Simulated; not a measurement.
# MnO3Ca, r2SCAN +U with spin-orbit coupling: a self-consistent calculation at fixed positions

Program: an electronic-structure code (development build), plane waves with its own PAW datasets. The cell is a known structure type with other elements put in, at an estimated volume, with no exact symmetry. It was generated, and needn't be a real material.

## Input

Lengths are in Å, energies in eV and positions fractional. Keys for the starting density, mixing and convergence are left out.

```yaml
crystal:
  lattice:
    - [3.88955662, 0.0, 0.0]
    - [0.0, 3.88955662, 0.0]
    - [0.0, 0.0, 3.88955662]
  atoms:
    - { symbol: Mn, position: [0.003183885, 0.02466159, 0.999263625] }
    - { symbol: O, position: [0.492834395, 0.989282785, 0.995784252] }
    - { symbol: O, position: [0.993341637, 0.499484666, 0.997061077] }
    - { symbol: O, position: [0.013002658, 0.972512844, 0.515816225] }
    - { symbol: Ca, position: [0.479257439, 0.534918874, 0.502078648] }
kpoints:
  mp_grid: { grid: [5, 5, 5], shift: [0.5, 0.5, 0.5] }
magnetization:
  noncollinear: true
  spin_orbit: true
scf:
  occupations: { method: gaussian, width: 0.0794 }
hamiltonian:
  pseudopotentials: { kind: paw_fr }
  xc: r2scan
  hubbard:
    projectors: all-electron-ortho-atomic
    sites: [{ species: Mn, l: d, u_eff: 6.88 }]
    double_counting: amf
basis:
  ecutwfc: 500
```

## Result

- Free energy: -7434.8051 eV per cell, -1486.9610 eV per atom (its zero depends on the PAW datasets)
- Energy extrapolated to zero smearing: -7434.7951 eV per cell
- Valence electrons: 43
- k-points at the start of the run: 63
- Spin: spinor wavefunctions, with every site's spin moment under 0.01 μB

Electrons near each atom are the smooth valence density's integral over a sphere (radii in Å: Mn 1.40, O 0.95, Ca 1.40). The spheres may overlap, only waves up to 11 Å⁻¹ are summed, and the values aren't ionic charges.

| Atom | Electrons |
|---|---|
| Mn 1 | 15.42 |
| O 2 | 5.68 |
| O 3 | 5.68 |
| O 4 | 5.68 |
| Ca 5 | 8.31 |

Eigenvalues of the Hubbard occupation matrices (spin and orbital together):

- Mn 1 3d: 0.12 0.12 0.24 0.24 0.25 0.25 0.95 0.95 0.97 0.97

Long-wave Fourier components of the smooth valence density, as its integral over the cell times exp(-iG·r), in electrons:

| h k l | d, Å | Re | Im |
|---|---|---|---|
| 0 0 1 | 3.890 | 10.0 | 0.88 |
| 0 1 0 | 3.890 | 9.96 | 0.91 |
| 1 0 0 | 3.890 | 10.0 | -1.56 |
| 0 1 1 | 2.750 | 10.3 | -2.67 |
| 0 1 -1 | 2.750 | 10.5 | -3.55 |
| 1 0 1 | 2.750 | 10.6 | 1.18 |
| 1 0 -1 | 2.750 | 10.4 | 0.45 |
| 1 1 0 | 2.750 | 10.4 | -2.45 |
| 1 -1 0 | 2.750 | 10.1 | 1.97 |
| 1 1 1 | 2.246 | -6.48 | -1.67 |
| 1 1 -1 | 2.246 | -6.49 | -2.26 |
| 1 -1 1 | 2.246 | -5.93 | 0.81 |
| 1 -1 -1 | 2.246 | -6.18 | 0.24 |
| 0 0 2 | 1.945 | 19.2 | -0.34 |

A later search on this cell and these settings reached a state 397 meV per atom lower, so the state above isn't the ground state.
